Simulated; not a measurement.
# HSiGaCa, a composed functional: a self-consistent calculation at fixed positions

Program: an electronic-structure code (development build), plane waves with its own PAW datasets. The cell is strained, with displaced atoms. It was generated, and needn't be a real material.

## Input

Lengths are in Å, energies in eV and positions fractional. Keys for the starting density, mixing and convergence are left out.

```yaml
crystal:
  lattice:
    - [3.976553, -0.025394, 0.022898]
    - [-2.010268, 3.516553, 0.000856]
    - [0.026657, 0.016542, 4.687641]
  atoms:
    - { symbol: H, position: [0.727282, 0.323396, 0.90289] }
    - { symbol: Si, position: [0.325728, 0.64108, 0.447163] }
    - { symbol: Ga, position: [0.625129, 0.345125, 0.570165] }
    - { symbol: Ca, position: [0.00794, 0.993819, 0.016295] }
kpoints:
  mp_grid: { grid: [5, 5, 4], shift: [0.0, 0.5, 0.5] }
magnetization:
  spin_polarized: false
scf:
  occupations: { method: gaussian, width: 0.1162 }
  lower_state_search: "off"
hamiltonian:
  pseudopotentials: { kind: paw }
  xc: { exchange: { slater: 0.43, b88: 0.57 }, correlation: pbe }
basis:
  ecutwfc: 420
```

## Result

- Free energy: -6168.7344 eV per cell, -1542.1836 eV per atom (its zero depends on the PAW datasets)
- Energy extrapolated to zero smearing: -6168.7333 eV per cell
- Valence electrons: 28
- k-points at the start of the run: 50
- Spin: not polarised

Electrons near each atom are the smooth valence density's integral over a sphere (radii in Å: H 0.66, Si 1.40, Ga 1.40, Ca 1.40). The spheres may overlap, only waves up to 11 Å⁻¹ are summed, and the values aren't ionic charges.

| Atom | Electrons |
|---|---|
| H 1 | 0.68 |
| Si 2 | 3.52 |
| Ga 3 | 12.53 |
| Ca 4 | 8.48 |

Long-wave Fourier components of the smooth valence density, as its integral over the cell times exp(-iG·r), in electrons:

| h k l | d, Å | Re | Im |
|---|---|---|---|
| 0 0 1 | 4.687 | -4.04 | 3.58 |
| 0 1 0 | 3.504 | -0.63 | -7.30 |
| 1 -1 0 | 3.477 | 3.13 | -9.10 |
| 1 0 0 | 3.439 | -1.54 | 5.94 |
| 0 1 1 | 2.816 | 13.7 | 3.02 |
| 1 -1 1 | 2.801 | 10.7 | 4.83 |
| 0 1 -1 | 2.797 | 6.28 | 8.24 |
| 1 0 1 | 2.791 | 7.79 | -7.68 |
| 1 -1 -1 | 2.784 | 2.42 | 7.65 |
| 1 0 -1 | 2.755 | 14.2 | -1.53 |
| 0 0 2 | 2.344 | 9.73 | -6.20 |
| 1 -2 0 | 2.025 | 10.4 | 2.07 |
| 1 1 0 | 2.003 | 10.8 | 1.12 |
| 2 -1 0 | 1.988 | 9.42 | 3.01 |

This state isn't known to be the ground state.
